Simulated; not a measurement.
# Cu4O4BrCl3H4, a composed functional: a self-consistent calculation at fixed positions

Program: an electronic-structure code (development build), plane waves with its own PAW datasets. The cell is a crystal's, with a point defect. It was generated, and needn't be a real material.

## Input

Lengths are in Å, energies in eV and positions fractional. Keys for the starting density, mixing and convergence are left out.

```yaml
crystal:
  lattice:
    - [3.611563, -0.016144, 4.888733]
    - [-0.04161, 6.617586, 0.009239]
    - [-2.566246, 0.023158, 4.881059]
  atoms:
    - { symbol: Cu, position: [0.048863, 0.116592, 0.248831] }
    - { symbol: Cu, position: [0.978359, 0.608127, 0.233787] }
    - { symbol: Cu, position: [0.990873, 0.880016, 0.719084] }
    - { symbol: Cu, position: [0.03046, 0.38845, 0.767043] }
    - { symbol: O, position: [0.902794, 0.159376, 0.652501] }
    - { symbol: O, position: [0.126063, 0.636925, 0.874927] }
    - { symbol: O, position: [0.129966, 0.861141, 0.336802] }
    - { symbol: O, position: [0.885272, 0.354337, 0.138481] }
    - { symbol: Br, position: [0.339955, 0.101364, 0.779143] }
    - { symbol: Cl, position: [0.732904, 0.613792, 0.641798] }
    - { symbol: Cl, position: [0.686847, 0.932324, 0.176637] }
    - { symbol: Cl, position: [0.30645, 0.393025, 0.324073] }
    - { symbol: H, position: [0.652524, 0.101144, 0.887629] }
    - { symbol: H, position: [0.309287, 0.634476, 0.62995] }
    - { symbol: H, position: [0.330085, 0.866787, 0.137337] }
    - { symbol: H, position: [0.660846, 0.350899, 0.3829] }
kpoints:
  mp_grid: { grid: [4, 3, 4], shift: [0.0, 0.0, 0.5] }
magnetization:
  spin_polarized: false
scf:
  occupations: { method: fermi_dirac }
  lower_state_search: "off"
hamiltonian:
  pseudopotentials: { kind: paw }
  xc: { exchange: { b88: 0.5, slater: 0.5 }, correlation: lyp }
total_charge: -1
basis:
  ecutwfc: 420
```

## Result

- Free energy: -34492.0621 eV per cell, -2155.7539 eV per atom (its zero depends on the PAW datasets)
- Energy extrapolated to zero smearing: -34491.9397 eV per cell
- Valence electrons: 133
- k-points at the start of the run: 24
- Spin: not polarised

Electrons near each atom are the smooth valence density's integral over a sphere (radii in Å: Cu 1.40, O 0.95, Br 1.40, Cl 1.28, H 0.66). The spheres may overlap, only waves up to 11 Å⁻¹ are summed, and the values aren't ionic charges.

| Atom | Electrons |
|---|---|
| Cu 1 | 18.94 |
| Cu 2 | 19.43 |
| Cu 3 | 18.87 |
| Cu 4 | 19.30 |
| O 5 | 5.59 |
| O 6 | 5.69 |
| O 7 | 5.70 |
| O 8 | 5.63 |
| Br 9 | 6.17 |
| Cl 10 | 6.35 |
| Cl 11 | 6.22 |
| Cl 12 | 6.27 |
| H 13 | 0.45 |
| H 14 | 0.52 |
| H 15 | 0.60 |
| H 16 | 0.46 |

Long-wave Fourier components of the smooth valence density, as its integral over the cell times exp(-iG·r), in electrons:

| h k l | d, Å | Re | Im |
|---|---|---|---|
| 0 1 0 | 6.617 | -0.59 | -1.36 |
| 1 0 0 | 5.471 | 74.8 | -5.32 |
| 0 0 1 | 4.964 | -0.74 | -1.38 |
| 1 0 1 | 4.884 | -0.25 | 0.75 |
| 1 -1 0 | 4.237 | 1.38 | -2.53 |
| 1 1 0 | 4.196 | -8.50 | -0.82 |
| 0 1 1 | 3.994 | -5.70 | -2.63 |
| 0 1 -1 | 3.949 | -3.55 | -1.09 |
| 1 1 1 | 3.935 | -14.9 | 0.87 |
| 1 -1 1 | 3.924 | -17.9 | 2.84 |
| 0 2 0 | 3.309 | 8.51 | 0.12 |
| 1 0 -1 | 3.071 | 2.01 | -0.96 |
| 2 0 1 | 3.014 | -1.66 | 1.29 |
| 1 -2 0 | 2.844 | 2.05 | -0.13 |

This state isn't known to be the ground state.
